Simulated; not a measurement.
# O6F2K5C2, LDA: a self-consistent calculation at fixed positions

Program: an electronic-structure code (development build), plane waves with its own PAW datasets. The cell is a crystal's, with a point defect. It was generated, and needn't be a real material.

## Input

Lengths are in Å, energies in eV and positions fractional. Keys for the starting density, mixing and convergence are left out.

```yaml
crystal:
  lattice:
    - [3.844077, 2.039613, 5.512691]
    - [-3.636636, 1.977274, 5.396306]
    - [0.049734, -4.362576, 5.589981]
  atoms:
    - { symbol: O, position: [0.923161, 0.73452, 0.607775] }
    - { symbol: O, position: [0.576557, 0.930729, 0.74939] }
    - { symbol: O, position: [0.769124, 0.577705, 0.929588] }
    - { symbol: O, position: [0.090509, 0.25454, 0.419068] }
    - { symbol: O, position: [0.438813, 0.074074, 0.26062] }
    - { symbol: O, position: [0.276228, 0.431501, 0.048272] }
    - { symbol: F, position: [0.997937, 0.021407, 0.976385] }
    - { symbol: F, position: [0.482972, 0.487269, 0.503567] }
    - { symbol: K, position: [0.328371, 0.736479, 0.176042] }
    - { symbol: K, position: [0.166879, 0.324063, 0.737087] }
    - { symbol: K, position: [0.754403, 0.186851, 0.323405] }
    - { symbol: K, position: [0.694333, 0.240847, 0.825977] }
    - { symbol: K, position: [0.814693, 0.679664, 0.25511] }
    - { symbol: C, position: [0.761269, 0.760858, 0.737771] }
    - { symbol: C, position: [0.25244, 0.246393, 0.251959] }
kpoints:
  mp_grid: { grid: [3, 3, 3], shift: [0.5, 0.0, 0.5] }
magnetization:
  spin_polarized: false
scf:
  occupations: { method: fermi_dirac, width: 0.0209 }
  lower_state_search: "off"
hamiltonian:
  pseudopotentials: { kind: paw }
  xc: lda
basis:
  ecutwfc: 420
```

## Result

- Free energy: -12891.5039 eV per cell, -859.4336 eV per atom (its zero depends on the PAW datasets)
- Energy extrapolated to zero smearing: -12891.4874 eV per cell
- Valence electrons: 103
- k-points at the start of the run: 14
- Spin: not polarised

Electrons near each atom are the smooth valence density's integral over a sphere (radii in Å: O 0.95, F 0.96, K 1.40, C 1.06). The spheres may overlap, only waves up to 11 Å⁻¹ are summed, and the values aren't ionic charges.

| Atom | Electrons |
|---|---|
| O 1 | 6.20 |
| O 2 | 5.80 |
| O 3 | 5.74 |
| O 4 | 5.96 |
| O 5 | 5.75 |
| O 6 | 5.65 |
| F 7 | 6.67 |
| F 8 | 6.66 |
| K 9 | 7.84 |
| K 10 | 7.91 |
| K 11 | 7.86 |
| K 12 | 7.87 |
| K 13 | 7.84 |
| C 14 | 6.38 |
| C 15 | 5.53 |

Long-wave Fourier components of the smooth valence density, as its integral over the cell times exp(-iG·r), in electrons:

| h k l | d, Å | Re | Im |
|---|---|---|---|
| 1 0 0 | 6.057 | 0.16 | 7.64 |
| 0 0 1 | 6.025 | 3.10 | -3.91 |
| 0 1 0 | 5.869 | -4.24 | -8.10 |
| 1 1 1 | 5.494 | 0.96 | -7.98 |
| 1 0 1 | 5.177 | -7.73 | 2.61 |
| 0 1 1 | 5.088 | 3.88 | 1.95 |
| 1 1 0 | 4.937 | -8.96 | 4.19 |
| 1 -1 0 | 3.739 | 10.7 | 4.86 |
| 1 0 -1 | 3.719 | 11.5 | -4.66 |
| 0 1 -1 | 3.663 | 2.89 | 4.08 |
| 1 1 2 | 3.528 | 31.3 | 3.83 |
| 2 1 1 | 3.489 | 19.6 | -3.17 |
| 1 2 1 | 3.390 | 30.6 | -2.72 |
| 1 -1 -1 | 3.184 | 0.14 | -4.36 |

This state isn't known to be the ground state.
